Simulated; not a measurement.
# Bi2Ba2S8B2, PBE: a self-consistent calculation at fixed positions

Program: an electronic-structure code (development build), plane waves with its own PAW datasets. The cell matches entry 4316058 of the Crystallography Open Database, at 1.004 times its volume per atom.

## Input

Lengths are in Å, energies in eV and positions fractional. Keys for the starting density, mixing and convergence are left out.

```yaml
crystal:
  lattice:
    - [0.0, 6.254974, 0.0]
    - [7.505628, -3.127487, 0.0]
    - [1.522748, 0.0, -7.415595]
  atoms:
    - { symbol: Bi, position: [0.4535, 0.907, 0.2573] }
    - { symbol: Bi, position: [0.5465, 0.093, 0.7427] }
    - { symbol: Ba, position: [0.81908, 0.63816, 0.69226] }
    - { symbol: Ba, position: [0.18092, 0.36184, 0.30774] }
    - { symbol: S, position: [0.3411, 0.6822, 0.5497] }
    - { symbol: S, position: [0.6589, 0.3178, 0.4503] }
    - { symbol: S, position: [0.9657, 0.9314, 0.3195] }
    - { symbol: S, position: [0.0343, 0.0686, 0.6805] }
    - { symbol: S, position: [0.61098, 0.71916, 0.0688] }
    - { symbol: S, position: [0.89182, 0.28084, 0.9312] }
    - { symbol: S, position: [0.38902, 0.28084, 0.9312] }
    - { symbol: S, position: [0.10818, 0.71916, 0.0688] }
    - { symbol: B, position: [0.8969, 0.7938, 0.1556] }
    - { symbol: B, position: [0.1031, 0.2062, 0.8444] }
kpoints:
  mp_grid: { grid: [3, 3, 3], shift: [0.0, 0.0, 0.0] }
magnetization:
  spin_polarized: false
scf:
  occupations: { method: fermi_dirac, width: 0.0101 }
  lower_state_search: "off"
hamiltonian:
  pseudopotentials: { kind: paw }
  xc: pbe
basis:
  ecutwfc: 420
```

## Result

- Free energy: -44233.7624 eV per cell, -3159.5545 eV per atom (its zero depends on the PAW datasets)
- Energy extrapolated to zero smearing: -44233.7624 eV per cell
- Valence electrons: 104
- k-points at the start of the run: 10
- Spin: not polarised

Electrons near each atom are the smooth valence density's integral over a sphere (radii in Å: Bi 1.40, Ba 1.40, S 1.32, B 1.15). The spheres may overlap, only waves up to 11 Å⁻¹ are summed, and the values aren't ionic charges.

| Atom | Electrons |
|---|---|
| Bi 1 | 12.69 |
| Bi 2 | 12.69 |
| Ba 3 | 7.33 |
| Ba 4 | 7.33 |
| S 5 | 5.29 |
| S 6 | 5.29 |
| S 7 | 5.54 |
| S 8 | 5.54 |
| S 9 | 5.50 |
| S 10 | 5.50 |
| S 11 | 5.50 |
| S 12 | 5.50 |
| B 13 | 3.38 |
| B 14 | 3.38 |

Long-wave Fourier components of the smooth valence density, as the integral over the cell of the density times exp(-iG·r), in electrons:

| h k l | d, Å | Re | Im |
|---|---|---|---|
| 0 0 1 | 7.416 | 0.50 | 0.00 |
| 0 1 0 | 7.352 | 14.0 | 0.00 |
| 0 1 1 | 5.841 | 15.8 | 0.00 |
| 1 0 0 | 5.756 | -9.25 | 0.00 |
| 1 -1 0 | 5.756 | -9.25 | 0.00 |
| 0 1 -1 | 4.764 | -15.2 | 0.00 |
| 1 0 1 | 4.731 | -8.53 | 0.00 |
| 1 -1 -1 | 4.731 | -8.53 | 0.00 |
| 1 0 -1 | 4.383 | 11.9 | 0.00 |
| 1 -1 1 | 4.383 | 11.9 | 0.00 |
| 1 1 0 | 3.858 | -10.1 | 0.00 |
| 1 -2 0 | 3.858 | -10.1 | 0.00 |
| 0 0 2 | 3.708 | -16.8 | 0.00 |
| 0 2 0 | 3.676 | -10.1 | 0.00 |

This state isn't known to be the ground state.
